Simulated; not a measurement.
# Hg4N7OBr8, a composed functional: a self-consistent calculation at fixed positions

Program: an electronic-structure code (development build), plane waves with its own PAW datasets. The cell is a crystal's, with a point defect. It was generated, and needn't be a real material.

## Input

Lengths are in Å, energies in eV and positions fractional. Keys for the starting density, mixing and convergence are left out.

```yaml
crystal:
  lattice:
    - [8.527827, 8.67834, 0.030377]
    - [4.193566, -4.268823, 0.003271]
    - [-0.01846, -0.011917, -8.61138]
  atoms:
    - { symbol: Hg, position: [0.998367, 0.003095, 0.000865] }
    - { symbol: Hg, position: [0.0128, 0.020679, 0.502901] }
    - { symbol: Hg, position: [0.506685, 0.971343, 0.990926] }
    - { symbol: Hg, position: [0.493032, 0.990626, 0.479514] }
    - { symbol: "N", position: [0.123634, 0.763683, 0.9881] }
    - { symbol: "N", position: [0.131126, 0.742769, 0.495002] }
    - { symbol: "N", position: [0.621497, 0.763417, 0.977812] }
    - { symbol: "N", position: [0.627382, 0.741535, 0.50116] }
    - { symbol: "N", position: [0.361347, 0.268021, 0.018054] }
    - { symbol: O, position: [0.380978, 0.274663, 0.521812] }
    - { symbol: "N", position: [0.869555, 0.278728, 0.016796] }
    - { symbol: "N", position: [0.876262, 0.281175, 0.511582] }
    - { symbol: Br, position: [0.119885, 0.251723, 0.265365] }
    - { symbol: Br, position: [0.136927, 0.260425, 0.748549] }
    - { symbol: Br, position: [0.620263, 0.239427, 0.245245] }
    - { symbol: Br, position: [0.615082, 0.285711, 0.743559] }
    - { symbol: Br, position: [0.383278, 0.750367, 0.245555] }
    - { symbol: Br, position: [0.384995, 0.732742, 0.752897] }
    - { symbol: Br, position: [0.881053, 0.739031, 0.260749] }
    - { symbol: Br, position: [0.878927, 0.76801, 0.755182] }
kpoints:
  mp_grid: { grid: [2, 3, 2], shift: [0.0, 0.5, 0.0] }
magnetization:
  spin_polarized: false
scf:
  occupations: { method: gaussian, width: 0.0379 }
  lower_state_search: "off"
hamiltonian:
  pseudopotentials: { kind: paw }
  xc: { exchange: r2scan, correlation: pbe }
basis:
  ecutwfc: 500
```

## Result

- Free energy: -80851.2435 eV per cell, -4042.5622 eV per atom (its zero depends on the PAW datasets)
- Energy extrapolated to zero smearing: -80851.2191 eV per cell
- Valence electrons: 177
- k-points at the start of the run: 8
- Spin: not polarised

Electrons near each atom are the smooth valence density's integral over a sphere (radii in Å: Hg 1.40, N 1.02, O 0.95, Br 1.40). The spheres may overlap, only waves up to 11 Å⁻¹ are summed, and the values aren't ionic charges.

| Atom | Electrons |
|---|---|
| Hg 1 | 18.45 |
| Hg 2 | 18.40 |
| Hg 3 | 18.60 |
| Hg 4 | 18.37 |
| N 5 | 4.20 |
| N 6 | 4.14 |
| N 7 | 4.38 |
| N 8 | 4.12 |
| N 9 | 4.05 |
| O 10 | 5.25 |
| N 11 | 4.11 |
| N 12 | 4.11 |
| Br 13 | 5.89 |
| Br 14 | 5.85 |
| Br 15 | 5.87 |
| Br 16 | 5.83 |
| Br 17 | 5.90 |
| Br 18 | 5.86 |
| Br 19 | 5.85 |
| Br 20 | 5.86 |

Long-wave Fourier components of the smooth valence density, as its integral over the cell times exp(-iG·r), in electrons:

| h k l | d, Å | Re | Im |
|---|---|---|---|
| 1 0 0 | 12.165 | -1.72 | -2.66 |
| 0 0 1 | 8.611 | -1.70 | -0.04 |
| 1 0 -1 | 7.045 | 0.04 | 3.59 |
| 1 0 1 | 7.012 | 0.67 | 3.97 |
| 2 0 0 | 6.082 | 70.9 | -1.30 |
| 0 1 0 | 5.983 | 64.4 | 0.67 |
| 1 -1 0 | 5.407 | 2.81 | 4.35 |
| 1 1 0 | 5.332 | -0.89 | -6.69 |
| 2 0 -1 | 4.980 | -1.43 | 1.06 |
| 2 0 1 | 4.957 | 0.43 | -2.01 |
| 0 1 -1 | 4.916 | 2.35 | 7.82 |
| 0 1 1 | 4.911 | 0.89 | 3.27 |
| 1 -1 -1 | 4.582 | -0.96 | -0.58 |
| 1 -1 1 | 4.577 | -1.21 | 8.26 |

This state isn't known to be the ground state.
